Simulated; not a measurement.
# Li4F8Rb6O8P2H4, a composed functional: a self-consistent calculation at fixed positions

Program: an electronic-structure code (development build), plane waves with its own PAW datasets. The cell is a stack of two films. It was generated, and needn't be a real material.

## Input

Lengths are in Å, energies in eV and positions fractional. Keys for the starting density, mixing and convergence are left out.

```yaml
crystal:
  lattice:
    - [7.921454, 0.023676, -0.08726]
    - [2.248786, -10.386272, -0.13609]
    - [-0.070743, 0.071932, 6.585906]
  atoms:
    - { symbol: Li, position: [0.395704, 0.954976, 0.298841] }
    - { symbol: Li, position: [0.730223, 0.853845, 0.183401] }
    - { symbol: Li, position: [0.265141, 0.774472, 0.373351] }
    - { symbol: Li, position: [0.932476, 0.867079, 0.467194] }
    - { symbol: F, position: [0.274038, 0.117414, 0.484775] }
    - { symbol: F, position: [0.377032, 0.606348, 0.183215] }
    - { symbol: Rb, position: [0.130637, 0.51481, 0.296471] }
    - { symbol: Rb, position: [0.714913, 0.555701, 0.346563] }
    - { symbol: Rb, position: [0.545531, 0.216539, 0.366681] }
    - { symbol: Rb, position: [0.948453, 0.170747, 0.317137] }
    - { symbol: F, position: [0.527363, 0.965502, 0.132355] }
    - { symbol: F, position: [0.671637, 0.346377, 0.038493] }
    - { symbol: F, position: [0.969146, 0.376392, 0.023806] }
    - { symbol: F, position: [0.807384, 0.755267, 0.464303] }
    - { symbol: F, position: [0.235004, 0.92286, 0.140668] }
    - { symbol: F, position: [0.847237, 0.966189, 0.194194] }
    - { symbol: O, position: [0.254742, 0.954983, 0.856143] }
    - { symbol: O, position: [0.181551, 0.179999, 0.810703] }
    - { symbol: O, position: [0.682031, 0.195272, 0.821094] }
    - { symbol: O, position: [0.758601, 0.428442, 0.861441] }
    - { symbol: P, position: [0.304825, 0.07047, 0.735279] }
    - { symbol: P, position: [0.80095, 0.314016, 0.727999] }
    - { symbol: H, position: [0.162413, 0.884175, 0.807282] }
    - { symbol: H, position: [0.268582, 0.246431, 0.885036] }
    - { symbol: H, position: [0.774378, 0.134318, 0.884985] }
    - { symbol: H, position: [0.6637, 0.495592, 0.805852] }
    - { symbol: Rb, position: [0.28179, 0.572047, 0.737948] }
    - { symbol: Rb, position: [0.792251, 0.817702, 0.749067] }
    - { symbol: O, position: [0.531341, 0.093469, 0.731012] }
    - { symbol: O, position: [0.204387, 0.041544, 0.548875] }
    - { symbol: O, position: [0.708703, 0.351565, 0.537324] }
    - { symbol: O, position: [0.033421, 0.290765, 0.723008] }
kpoints:
  mp_grid: { grid: [3, 2, 3], shift: [0.0, 0.5, 0.0] }
magnetization:
  spin_polarized: false
scf:
  occupations: { method: fermi_dirac, width: 0.0336 }
  lower_state_search: "off"
hamiltonian:
  pseudopotentials: { kind: paw }
  xc: { exchange: r2scan, correlation: pbesol }
basis:
  ecutwfc: 500
```

## Result

- Free energy: -33150.5989 eV per cell, -1035.9562 eV per atom (its zero depends on the PAW datasets)
- Energy extrapolated to zero smearing: -33150.5987 eV per cell
- Valence electrons: 184
- k-points at the start of the run: 9
- Spin: not polarised

Electrons near each atom are the smooth valence density's integral over a sphere (radii in Å: Li 1.40, F 0.96, Rb 1.40, O 0.95, P 1.39, H 0.66). The spheres may overlap, only waves up to 11 Å⁻¹ are summed, and the values aren't ionic charges.

| Atom | Electrons |
|---|---|
| Li 1 | 5.22 |
| Li 2 | 4.18 |
| Li 3 | 2.56 |
| Li 4 | 3.65 |
| F 5 | 7.50 |
| F 6 | 6.72 |
| Rb 7 | 7.51 |
| Rb 8 | 7.52 |
| Rb 9 | 7.55 |
| Rb 10 | 7.52 |
| F 11 | 6.79 |
| F 12 | 6.81 |
| F 13 | 6.73 |
| F 14 | 6.88 |
| F 15 | 6.76 |
| F 16 | 6.77 |
| O 17 | 5.91 |
| O 18 | 6.14 |
| O 19 | 5.85 |
| O 20 | 6.20 |
| P 21 | 9.80 |
| P 22 | 8.54 |
| H 23 | 0.64 |
| H 24 | 0.64 |
| H 25 | 1.06 |
| H 26 | 1.00 |
| Rb 27 | 7.46 |
| Rb 28 | 7.77 |
| O 29 | 5.57 |
| O 30 | 6.74 |
| O 31 | 6.06 |
| O 32 | 5.72 |

Long-wave Fourier components of the smooth valence density, as its integral over the cell times exp(-iG·r), in electrons:

| h k l | d, Å | Re | Im |
|---|---|---|---|
| 0 1 0 | 10.391 | 16.2 | -24.8 |
| 1 0 0 | 7.746 | 1.79 | 8.42 |
| 1 1 0 | 6.942 | 1.39 | -20.4 |
| 0 0 1 | 6.584 | -4.16 | -1.49 |
| 1 -1 0 | 5.670 | -15.0 | -16.7 |
| 0 1 -1 | 5.617 | -22.8 | -3.91 |
| 0 1 1 | 5.508 | 16.6 | -1.77 |
| 0 2 0 | 5.196 | 10.3 | 4.35 |
| 1 0 -1 | 5.058 | -6.46 | -1.11 |
| 1 0 1 | 4.976 | -0.47 | 4.55 |
| 1 1 -1 | 4.849 | 1.99 | 0.76 |
| 1 2 0 | 4.803 | -40.3 | -10.1 |
| 1 1 1 | 4.708 | 17.3 | -12.7 |
| 1 -1 -1 | 4.297 | -31.2 | 13.5 |

This state isn't known to be the ground state.
